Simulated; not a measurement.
# InKRb2F6, PBE: a self-consistent calculation at fixed positions

Program: an electronic-structure code (development build), plane waves with its own PAW datasets. The cell is strained, with displaced atoms. It was generated, and needn't be a real material.

## Input

Lengths are in Å, energies in eV and positions fractional. Keys for the starting density, mixing and convergence are left out.

```yaml
crystal:
  lattice:
    - [-0.002653, 4.605682, 4.594872]
    - [4.616562, -0.007035, 4.599253]
    - [4.610685, 4.604187, -0.001158]
  atoms:
    - { symbol: In, position: [0.010407, 0.993207, 0.003312] }
    - { symbol: K, position: [0.497761, 0.495222, 0.503455] }
    - { symbol: Rb, position: [0.255663, 0.244279, 0.24847] }
    - { symbol: Rb, position: [0.760178, 0.748269, 0.73645] }
    - { symbol: F, position: [0.225345, 0.22843, 0.770522] }
    - { symbol: F, position: [0.779195, 0.77394, 0.218685] }
    - { symbol: F, position: [0.767066, 0.240675, 0.227051] }
    - { symbol: F, position: [0.226031, 0.772892, 0.765074] }
    - { symbol: F, position: [0.236587, 0.762081, 0.227138] }
    - { symbol: F, position: [0.782323, 0.230043, 0.76942] }
kpoints:
  mp_grid: { grid: [4, 4, 4], shift: [0.0, 0.0, 0.0] }
magnetization:
  spin_polarized: false
scf:
  occupations: { method: fermi_dirac }
  lower_state_search: "off"
hamiltonian:
  pseudopotentials: { kind: paw }
  xc: pbe
basis:
  ecutwfc: 420
```

## Result

- Free energy: -18530.9953 eV per cell, -1853.0995 eV per atom (its zero depends on the PAW datasets)
- Energy extrapolated to zero smearing: -18530.9953 eV per cell
- Valence electrons: 82
- k-points at the start of the run: 36
- Spin: not polarised

Electrons near each atom are the smooth valence density's integral over a sphere (radii in Å: In 1.40, K 1.40, Rb 1.40, F 0.96). The spheres may overlap, only waves up to 11 Å⁻¹ are summed, and the values aren't ionic charges.

| Atom | Electrons |
|---|---|
| In 1 | 11.63 |
| K 2 | 7.94 |
| Rb 3 | 7.43 |
| Rb 4 | 7.43 |
| F 5 | 6.70 |
| F 6 | 6.70 |
| F 7 | 6.69 |
| F 8 | 6.70 |
| F 9 | 6.70 |
| F 10 | 6.69 |

Long-wave Fourier components of the smooth valence density, as its integral over the cell times exp(-iG·r), in electrons:

| h k l | d, Å | Re | Im |
|---|---|---|---|
| 0 1 0 | 5.326 | 7.87 | 0.16 |
| 1 0 0 | 5.320 | 9.17 | -0.86 |
| 0 0 1 | 5.317 | 8.14 | 0.06 |
| 1 1 1 | 5.316 | 8.80 | -0.61 |
| 0 1 1 | 4.615 | 17.4 | 0.42 |
| 1 0 1 | 4.608 | 17.6 | 0.61 |
| 1 1 0 | 4.598 | 17.7 | -0.05 |
| 1 -1 0 | 3.264 | 11.7 | -1.48 |
| 1 2 1 | 3.258 | 11.7 | 1.08 |
| 1 1 2 | 3.258 | 11.8 | 0.47 |
| 0 1 -1 | 3.257 | 11.9 | 0.09 |
| 1 0 -1 | 3.256 | 12.0 | -1.30 |
| 2 1 1 | 3.253 | 12.2 | 0.30 |
| 0 2 1 | 2.784 | 1.06 | 0.56 |

This state isn't known to be the ground state.
